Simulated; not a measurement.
# Re4Co4B4, a composed functional: a self-consistent calculation at fixed positions

Program: an electronic-structure code (development build), plane waves with its own PAW datasets. The cell matches entry 1511055 of the Crystallography Open Database, at 1.046 times its volume per atom.

## Input

Lengths are in Å, energies in eV and positions fractional. Keys for the starting density, mixing and convergence are left out.

```yaml
crystal:
  lattice:
    - [5.734196, 0.0, 0.0]
    - [0.0, 3.270157, 0.0]
    - [0.0, 0.0, 6.654023]
  atoms:
    - { symbol: Re, position: [0.021, 0.25, 0.18] }
    - { symbol: Re, position: [0.479, 0.75, 0.68] }
    - { symbol: Re, position: [0.521, 0.25, 0.32] }
    - { symbol: Re, position: [0.979, 0.75, 0.82] }
    - { symbol: Co, position: [0.142, 0.25, 0.561] }
    - { symbol: Co, position: [0.358, 0.75, 0.061] }
    - { symbol: Co, position: [0.642, 0.25, 0.939] }
    - { symbol: Co, position: [0.858, 0.75, 0.439] }
    - { symbol: B, position: [0.765, 0.25, 0.623] }
    - { symbol: B, position: [0.735, 0.75, 0.123] }
    - { symbol: B, position: [0.265, 0.25, 0.877] }
    - { symbol: B, position: [0.235, 0.75, 0.377] }
kpoints:
  mp_grid: { grid: [3, 6, 3], shift: [0.5, 0.5, 0.0] }
magnetization:
  spin_polarized: false
scf:
  occupations: { method: fermi_dirac, width: 0.0457 }
  lower_state_search: "off"
hamiltonian:
  pseudopotentials: { kind: paw }
  xc:
    exchange: { pbe: { weight: 1.0, kappa: 1.195, mu: 0.2538 } }
    correlation: pbesol
basis:
  ecutwfc: 420
```

## Result

- Free energy: -65002.6442 eV per cell, -5416.8870 eV per atom (its zero depends on the PAW datasets)
- Energy extrapolated to zero smearing: -65002.6063 eV per cell
- Valence electrons: 140
- k-points at the start of the run: 12
- Spin: not polarised

Electrons near each atom are the smooth valence density's integral over a sphere (radii in Å: Re 1.40, Co 1.39, B 1.15). The spheres may overlap, only waves up to 11 Å⁻¹ are summed, and the values aren't ionic charges.

| Atom | Electrons |
|---|---|
| Re 1 | 13.81 |
| Re 2 | 13.81 |
| Re 3 | 13.81 |
| Re 4 | 13.81 |
| Co 5 | 17.57 |
| Co 6 | 17.57 |
| Co 7 | 17.57 |
| Co 8 | 17.57 |
| B 9 | 3.11 |
| B 10 | 3.11 |
| B 11 | 3.11 |
| B 12 | 3.11 |

Long-wave Fourier components of the smooth valence density, as its integral over the cell times exp(-iG·r), in electrons:

| h k l | d, Å | Re | Im |
|---|---|---|---|
| 1 0 1 | 4.344 | -15.9 | 0.00 |
| 1 0 -1 | 4.344 | -15.9 | 0.00 |
| 0 0 2 | 3.327 | 15.3 | 0.00 |
| 0 1 1 | 2.935 | -6.58 | 0.00 |
| 0 1 -1 | 2.935 | 6.58 | 0.00 |
| 1 0 2 | 2.878 | -24.7 | 0.00 |
| 1 0 -2 | 2.878 | 24.7 | 0.00 |
| 2 0 0 | 2.867 | 14.6 | 0.00 |
| 2 0 1 | 2.633 | 10.0 | 0.00 |
| 2 0 -1 | 2.633 | -10.0 | 0.00 |
| 1 1 1 | 2.613 | 29.1 | 0.00 |
| 1 1 -1 | 2.613 | 29.1 | 0.00 |
| 1 -1 1 | 2.613 | -29.1 | 0.00 |
| 1 -1 -1 | 2.613 | -29.1 | 0.00 |

This state isn't known to be the ground state.
